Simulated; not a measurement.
# S2, r2SCAN: a self-consistent calculation at fixed positions

Program: an electronic-structure code (development build), plane waves with its own PAW datasets. The system is an isolated atom, molecule or cluster in a periodic box.

## Input

Lengths are in Å, energies in eV and positions fractional. Keys for the starting density, mixing and convergence are left out.

```yaml
crystal:
  lattice:
    - [13.849456, 0.0, 0.0]
    - [0.0, 11.784252, 0.0]
    - [0.0, 0.0, 12.912798]
  atoms:
    - { symbol: S, position: [0.818048, 0.7952, 0.481215] }
    - { symbol: S, position: [0.958566, 0.709198, 0.560766] }
kpoints:
  mp_grid: { grid: [1, 1, 1], shift: [0.0, 0.0, 0.0] }
magnetization:
  spin_polarized: false
scf:
  occupations: { method: fermi_dirac }
  lower_state_search: "off"
hamiltonian:
  pseudopotentials: { kind: paw }
  xc: r2scan
basis:
  ecutwfc: 500
```

## Result

- Free energy: -1807.9282 eV per cell, -903.9641 eV per atom (its zero depends on the PAW datasets)
- Energy extrapolated to zero smearing: -1807.7896 eV per cell
- Valence electrons: 12
- k-points at the start of the run: 1
- Spin: not polarised

Electrons near each atom are the smooth valence density's integral over a sphere (radii in Å: S 1.32). The spheres may overlap, only waves up to 11 Å⁻¹ are summed, and the values aren't ionic charges.

| Atom | Electrons |
|---|---|
| S 1 | 4.80 |
| S 2 | 4.80 |

Long-wave Fourier components of the smooth valence density, as its integral over the cell times exp(-iG·r), in electrons:

| h k l | d, Å | Re | Im |
|---|---|---|---|
| 1 0 0 | 13.850 | 7.96 | 6.73 |
| 0 0 1 | 12.913 | -11.0 | 1.45 |
| 0 1 0 | 11.784 | 0.15 | 10.9 |
| 1 0 1 | 9.444 | -7.17 | -4.59 |
| 1 0 -1 | 9.444 | -7.21 | -7.94 |
| 1 1 0 | 8.975 | -6.77 | 8.23 |
| 1 -1 0 | 8.975 | 5.44 | -6.26 |
| 0 1 1 | 8.704 | -1.56 | -10.6 |
| 0 1 -1 | 8.704 | 1.10 | -9.31 |
| 1 1 1 | 7.370 | 4.97 | -8.00 |
| 1 1 -1 | 7.370 | 7.49 | -6.99 |
| 1 -1 1 | 7.370 | -3.32 | 5.03 |
| 1 -1 -1 | 7.370 | -6.93 | 6.12 |
| 2 0 0 | 6.925 | 1.09 | 6.44 |

This state isn't known to be the ground state.
